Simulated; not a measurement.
# B4Ru6Sm2, r2SCAN: a self-consistent calculation at fixed positions

Program: an electronic-structure code (development build), plane waves with its own PAW datasets. The cell matches entry 1510820 of the Crystallography Open Database, at 1.019 times its volume per atom.

## Input

Lengths are in Å, energies in eV and positions fractional. Keys for the starting density, mixing and convergence are left out.

```yaml
crystal:
  lattice:
    - [5.57071799, 0.0, 0.0]
    - [-2.785359, 4.82438668, 0.0]
    - [0.0, 0.0, 6.03159025]
  atoms:
    - { symbol: B, position: [0.3333, 0.6667, 0.0] }
    - { symbol: B, position: [0.3333, 0.6667, 0.5] }
    - { symbol: B, position: [0.6666, 0.3333, 0.0] }
    - { symbol: B, position: [0.6666, 0.3333, 0.5] }
    - { symbol: Ru, position: [0.5, 0.0, 0.25], spin: 2.0 }
    - { symbol: Ru, position: [0.5, 0.0, 0.75], spin: 2.0 }
    - { symbol: Ru, position: [0.5, 0.5, 0.25], spin: 2.0 }
    - { symbol: Ru, position: [0.5, 0.5, 0.75], spin: 2.0 }
    - { symbol: Ru, position: [0.0, 0.5, 0.25], spin: 2.0 }
    - { symbol: Ru, position: [0.0, 0.5, 0.75], spin: 2.0 }
    - { symbol: Sm, position: [0.0, 0.0, 0.0], spin: 5.0 }
    - { symbol: Sm, position: [0.0, 0.0, 0.5], spin: 5.0 }
kpoints:
  mp_grid: { grid: [4, 4, 3], shift: [0.0, 0.0, 0.0] }
magnetization:
  spin_polarized: true
scf:
  occupations: { method: fermi_dirac }
hamiltonian:
  pseudopotentials: { kind: paw }
  xc: r2scan
basis:
  ecutwfc: 500
```

## Result

- Free energy: -52491.9159 eV per cell, -4374.3263 eV per atom (its zero depends on the PAW datasets)
- Energy extrapolated to zero smearing: -52491.7400 eV per cell
- Valence electrons: 140
- k-points at the start of the run: 26 (the crystal's symmetry wasn't imposed)
- Spin: collinear
- Total spin moment of the cell: about 9.7 μB

Electrons near each atom are the smooth valence density's integral over a sphere (radii in Å: B 1.15, Ru 1.40, Sm 1.40). The spheres may overlap, only waves up to 11 Å⁻¹ are summed, and the values aren't ionic charges. The spin moments are the program's own, from other spheres that don't overlap.

| Atom | Electrons | Spin moment, μB |
|---|---|---|
| B 1 | 3.11 | 0.01 |
| B 2 | 3.11 | 0.01 |
| B 3 | 3.11 | 0.01 |
| B 4 | 3.11 | 0.01 |
| Ru 5 | 15.47 | -0.26 |
| Ru 6 | 15.47 | -0.26 |
| Ru 7 | 15.48 | -0.22 |
| Ru 8 | 15.48 | -0.22 |
| Ru 9 | 15.48 | -0.22 |
| Ru 10 | 15.48 | -0.22 |
| Sm 11 | 13.81 | 5.42 |
| Sm 12 | 13.81 | 5.42 |

Long-wave Fourier components of the smooth valence density, as its integral over the cell times exp(-iG·r), in electrons:

| h k l | d, Å | Re | Im |
|---|---|---|---|
| 0 1 0 | 4.824 | -6.08 | 0.00 |
| 1 -1 0 | 4.824 | -6.08 | 0.00 |
| 1 0 0 | 4.824 | -6.08 | 0.00 |
| 0 0 2 | 3.016 | -35.2 | 0.00 |
| 1 -2 0 | 2.785 | 2.56 | 0.00 |
| 1 1 0 | 2.785 | 2.56 | 0.00 |
| 2 -1 0 | 2.785 | 2.54 | 0.00 |
| 0 1 2 | 2.557 | 28.9 | 0.00 |
| 0 1 -2 | 2.557 | 28.9 | 0.00 |
| 1 -1 2 | 2.557 | 28.9 | 0.00 |
| 1 -1 -2 | 2.557 | 28.9 | 0.00 |
| 1 0 2 | 2.557 | 28.9 | 0.00 |
| 1 0 -2 | 2.557 | 28.9 | 0.00 |
| 0 2 0 | 2.412 | 57.2 | 0.00 |

This state isn't known to be the ground state. An open f shell has many self-consistent states, and a run often ends in a higher one.
